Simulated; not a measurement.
# Sb4Nd3Pt7, r2SCAN: a self-consistent calculation at fixed positions

Program: an electronic-structure code (development build), plane waves with its own PAW datasets. The cell is a slab in vacuum. It was generated, and needn't be a real material.

## Input

Lengths are in Å, energies in eV and positions fractional. Keys for the starting density, mixing and convergence are left out.

```yaml
crystal:
  lattice:
    - [10.262353, 0.0, 0.0]
    - [0.096299, -4.34946, 0.0]
    - [0.0, 0.0, 21.56807166]
  atoms:
    - { symbol: Sb, position: [0.015645, 0.757576, 0.58357543] }
    - { symbol: Sb, position: [0.488192, 0.77328, 0.421058] }
    - { symbol: Nd, position: [0.226798, 0.275892, 0.39410107] }
    - { symbol: Nd, position: [0.2476, 0.235637, 0.60323079] }
    - { symbol: Nd, position: [0.749721, 0.755161, 0.50084536] }
    - { symbol: Pt, position: [0.639959, 0.263749, 0.39835308] }
    - { symbol: Pt, position: [0.839158, 0.25654, 0.60589894] }
    - { symbol: Pt, position: [0.466042, 0.765466, 0.58147202] }
    - { symbol: Pt, position: [0.016073, 0.749942, 0.42731872] }
    - { symbol: Pt, position: [0.436011, 0.278632, 0.49508681] }
    - { symbol: Pt, position: [0.065928, 0.282052, 0.50877944] }
    - { symbol: Pt, position: [0.248839, 0.760693, 0.4976064] }
    - { symbol: Sb, position: [0.891337, 0.240132, 0.40067891] }
    - { symbol: Sb, position: [0.584893, 0.274969, 0.60106047] }
kpoints:
  mp_grid: { grid: [2, 4, 1], shift: [0.0, 0.5, 0.0] }
magnetization:
  spin_polarized: false
scf:
  occupations: { method: fermi_dirac, width: 0.0288 }
hamiltonian:
  pseudopotentials: { kind: paw }
  xc: r2scan
efield:
  axis: 3
  dipole_correction: true
basis:
  ecutwfc: 500
```

## Result

- Free energy: -135788.1246 eV per cell, -9699.1518 eV per atom (its zero depends on the PAW datasets)
- Energy extrapolated to zero smearing: -135788.0099 eV per cell
- Valence electrons: 228
- k-points at the start of the run: 4
- Spin: not polarised

Electrons near each atom are the smooth valence density's integral over a sphere (radii in Å: Sb 1.40, Nd 1.40, Pt 1.40). The spheres may overlap, only waves up to 11 Å⁻¹ are summed, and the values aren't ionic charges.

| Atom | Electrons |
|---|---|
| Sb 1 | 13.17 |
| Sb 2 | 13.19 |
| Nd 3 | 11.50 |
| Nd 4 | 11.57 |
| Nd 5 | 11.44 |
| Pt 6 | 16.99 |
| Pt 7 | 16.90 |
| Pt 8 | 17.12 |
| Pt 9 | 17.12 |
| Pt 10 | 17.06 |
| Pt 11 | 17.10 |
| Pt 12 | 16.97 |
| Sb 13 | 13.27 |
| Sb 14 | 13.31 |

Long-wave Fourier components of the smooth valence density, as its integral over the cell times exp(-iG·r), in electrons:

| h k l | d, Å | Re | Im |
|---|---|---|---|
| 0 0 1 | 21.568 | -199 | 1.82 |
| 0 0 2 | 10.784 | 124 | -2.20 |
| 1 0 0 | 10.260 | -0.69 | -7.07 |
| 1 0 1 | 9.265 | 1.27 | 6.58 |
| 1 0 -1 | 9.265 | -0.45 | 12.9 |
| 1 0 2 | 7.433 | -1.52 | -11.0 |
| 1 0 -2 | 7.433 | 2.19 | -21.5 |
| 0 0 3 | 7.189 | -35.8 | 0.59 |
| 1 0 3 | 5.888 | 1.55 | 17.7 |
| 1 0 -3 | 5.888 | -4.07 | 29.1 |
| 0 0 4 | 5.392 | -31.3 | 2.33 |
| 2 0 0 | 5.130 | 26.6 | -1.07 |
| 2 0 1 | 4.991 | -31.3 | 1.28 |
| 2 0 -1 | 4.991 | -17.5 | 0.54 |

This state isn't known to be the ground state.
